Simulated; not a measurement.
# LiCoO2, a composed functional: a self-consistent calculation at fixed positions

Program: an electronic-structure code (development build), plane waves with its own PAW datasets. The cell matches entry 4505482 of the Crystallography Open Database, at 0.980 times its volume per atom.

## Input

Lengths are in Å, energies in eV and positions fractional. Keys for the starting density, mixing and convergence are left out.

```yaml
crystal:
  lattice:
    - [1.397951, 2.42132, 0.0]
    - [-1.397951, 2.42132, 0.0]
    - [0.0, -1.614213, 4.652091]
  atoms:
    - { symbol: Li, position: [0.0, 0.0, 0.0] }
    - { symbol: Co, position: [0.5, 0.5, 0.5], spin: 3.0 }
    - { symbol: O, position: [0.2397, 0.2397, 0.7191] }
    - { symbol: O, position: [0.7603, 0.7603, 0.2809] }
kpoints:
  mp_grid: { grid: [5, 5, 2], shift: [0, 0, 0] }
magnetization:
  spin_polarized: true
scf:
  occupations: { method: cold, width: 0.0753 }
hamiltonian:
  pseudopotentials: { kind: paw }
  xc:
    exchange: pbe
    correlation: pbe
    exx: { coeff: 0.254, omega: 0.309 }
basis:
  ecutwfc: 420
```

## Result

The hybrid ran on the mesh above. Its free energy and density were then corrected to a 7×7×4 mesh, by adding the change that a PBE run showed between the two meshes.

- Free energy: -6465.0622 eV per cell, -1616.2655 eV per atom (its zero depends on the PAW datasets)
- Valence electrons: 32
- k-points at the start of the run: 18
- Spin: collinear, with every site's spin moment under 0.01 μB

Electrons near each atom are the smooth valence density's integral over a sphere (radii in Å: Li 1.40, Co 1.39, O 0.95). The spheres may overlap, only waves up to 11 Å⁻¹ are summed, and the values aren't ionic charges.

| Atom | Electrons |
|---|---|
| Li 1 | 3.52 |
| Co 2 | 18.00 |
| O 3 | 5.81 |
| O 4 | 5.81 |

Long-wave Fourier components of the smooth valence density, as its integral over the cell times exp(-iG·r), in electrons:

| h k l | d, Å | Re | Im |
|---|---|---|---|
| 0 0 1 | 4.652 | -14.4 | 0.00 |
| 0 1 0 | 2.386 | -8.79 | 0.00 |
| 1 0 0 | 2.386 | -8.79 | 0.00 |
| 1 1 -1 | 2.386 | -8.79 | 0.00 |
| 0 0 2 | 2.326 | 5.61 | 0.00 |
| 0 1 -1 | 2.288 | 5.10 | 0.00 |
| 1 0 -1 | 2.288 | 5.10 | 0.00 |
| 1 1 0 | 2.288 | 5.10 | 0.00 |
| 0 1 1 | 1.989 | 16.8 | 0.00 |
| 1 0 1 | 1.989 | 16.8 | 0.00 |
| 1 1 -2 | 1.989 | 16.8 | 0.00 |
| 0 1 -2 | 1.829 | -5.75 | 0.00 |
| 1 0 -2 | 1.829 | -5.75 | 0.00 |
| 1 1 1 | 1.829 | -5.75 | 0.00 |

This state isn't known to be the ground state.
